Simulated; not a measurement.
# NaH, PBE: a self-consistent calculation at fixed positions

Program: an electronic-structure code (development build), plane waves with its own PAW datasets. The cell matches entry 9008680 of the Crystallography Open Database, at 0.983 times its volume per atom.

## Input

Lengths are in Å, energies in eV and positions fractional. Keys for the starting density, mixing and convergence are left out.

```yaml
crystal:
  lattice:
    - [0.0, 2.426054, 2.426054]
    - [2.426054, 0.0, 2.426054]
    - [2.426054, 2.426054, 0.0]
  atoms:
    - { symbol: Na, position: [0.0, 0.0, 0.0] }
    - { symbol: H, position: [0.5, 0.5, 0.5] }
kpoints:
  mp_grid: { grid: [6, 6, 6], shift: [0.0, 0.0, 0.0] }
magnetization:
  spin_polarized: false
scf:
  occupations: { method: fermi_dirac, width: 0.1351 }
  lower_state_search: "off"
hamiltonian:
  pseudopotentials: { kind: paw }
  xc: pbe
basis:
  ecutwfc: 420
```

## Result

- Free energy: -1502.6803 eV per cell, -751.3401 eV per atom (its zero depends on the PAW datasets)
- Energy extrapolated to zero smearing: -1502.6803 eV per cell
- Valence electrons: 10
- k-points at the start of the run: 16
- Spin: not polarised

Electrons near each atom are the smooth valence density's integral over a sphere (radii in Å: Na 1.40, H 0.66). The spheres may overlap, only waves up to 11 Å⁻¹ are summed, and the values aren't ionic charges.

| Atom | Electrons |
|---|---|
| Na 1 | 8.28 |
| H 2 | 0.63 |

Long-wave Fourier components of the smooth valence density, as its integral over the cell times exp(-iG·r), in electrons:

| h k l | d, Å | Re | Im |
|---|---|---|---|
| 0 0 1 | 2.801 | 5.70 | 0.00 |
| 0 1 0 | 2.801 | 5.70 | 0.00 |
| 1 0 0 | 2.801 | 5.70 | 0.00 |
| 1 1 1 | 2.801 | 5.70 | 0.00 |
| 0 1 1 | 2.426 | 6.69 | 0.00 |
| 1 0 1 | 2.426 | 6.69 | 0.00 |
| 1 1 0 | 2.426 | 6.69 | 0.00 |
| 0 1 -1 | 1.716 | 4.99 | 0.00 |
| 1 0 -1 | 1.716 | 4.99 | 0.00 |
| 1 1 2 | 1.716 | 4.99 | 0.00 |
| 1 2 1 | 1.716 | 4.99 | 0.00 |
| 1 -1 0 | 1.716 | 4.99 | 0.00 |
| 2 1 1 | 1.716 | 4.99 | 0.00 |
| 0 1 2 | 1.463 | 3.64 | 0.00 |

This state isn't known to be the ground state.
